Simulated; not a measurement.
# F6BrRb2Na, a composed functional: a self-consistent calculation at fixed positions

Program: an electronic-structure code (development build), plane waves with its own PAW datasets. The cell is a crystal's, with a point defect. It was generated, and needn't be a real material.

## Input

Lengths are in Å, energies in eV and positions fractional. Keys for the starting density, mixing and convergence are left out.

```yaml
crystal:
  lattice:
    - [-0.084464, 4.165288, 4.446346]
    - [4.224818, 0.047407, 4.314474]
    - [4.226784, 4.035382, 0.045441]
  atoms:
    - { symbol: F, position: [0.015423, 0.007807, 0.009559] }
    - { symbol: F, position: [0.778957, 0.221567, 0.231106] }
    - { symbol: Br, position: [0.204117, 0.782055, 0.235709] }
    - { symbol: F, position: [0.239416, 0.78462, 0.760813] }
    - { symbol: F, position: [0.771035, 0.228392, 0.783633] }
    - { symbol: F, position: [0.222228, 0.23071, 0.764381] }
    - { symbol: F, position: [0.790576, 0.765452, 0.209913] }
    - { symbol: Rb, position: [0.257542, 0.261971, 0.242572] }
    - { symbol: Rb, position: [0.729305, 0.759071, 0.754538] }
    - { symbol: Na, position: [0.501646, 0.497879, 0.490929] }
kpoints:
  mp_grid: { grid: [2, 2, 2], shift: [0, 0, 0] }
magnetization:
  spin_polarized: false
scf:
  occupations: { method: fermi_dirac }
hamiltonian:
  pseudopotentials: { kind: paw }
  xc:
    exchange: hjs_pbesol
    correlation: pbesol
    exx: { coeff: 0.251, omega: 0.182 }
basis:
  ecutwfc: 420
```

## Result

The hybrid ran on the mesh above. Its free energy and density were then corrected to a 4×4×4 mesh, by adding the change that a PBEsol run showed between the two meshes.

- Free energy: -15506.0699 eV per cell, -1550.6070 eV per atom (its zero depends on the PAW datasets)
- Valence electrons: 76
- k-points at the start of the run: 8
- Spin: not polarised

Electrons near each atom are the smooth valence density's integral over a sphere (radii in Å: F 0.96, Br 1.40, Rb 1.40, Na 1.40). The spheres may overlap, only waves up to 11 Å⁻¹ are summed, and the values aren't ionic charges.

| Atom | Electrons |
|---|---|
| F 1 | 6.63 |
| F 2 | 6.62 |
| Br 3 | 6.68 |
| F 4 | 6.62 |
| F 5 | 6.63 |
| F 6 | 6.62 |
| F 7 | 6.62 |
| Rb 8 | 7.50 |
| Rb 9 | 7.49 |
| Na 10 | 8.53 |

Long-wave Fourier components of the smooth valence density, as its integral over the cell times exp(-iG·r), in electrons:

| h k l | d, Å | Re | Im |
|---|---|---|---|
| 1 0 0 | 5.017 | 3.90 | 1.06 |
| 1 1 1 | 4.886 | 5.41 | 0.04 |
| 0 1 0 | 4.815 | 4.10 | -2.18 |
| 0 0 1 | 4.812 | 4.11 | 1.06 |
| 1 1 0 | 4.354 | 12.8 | -0.79 |
| 0 1 1 | 4.267 | 12.6 | 0.71 |
| 1 0 1 | 4.073 | 16.7 | -0.43 |
| 1 0 -1 | 3.078 | 7.71 | 2.77 |
| 2 1 1 | 3.039 | 12.8 | -1.73 |
| 1 2 1 | 3.018 | 7.23 | -1.91 |
| 1 -1 0 | 2.975 | 12.7 | 0.49 |
| 1 1 2 | 2.918 | 12.2 | 2.64 |
| 0 1 -1 | 2.914 | 12.3 | -1.72 |
| 2 1 0 | 2.655 | -3.67 | 2.36 |

This state isn't known to be the ground state.
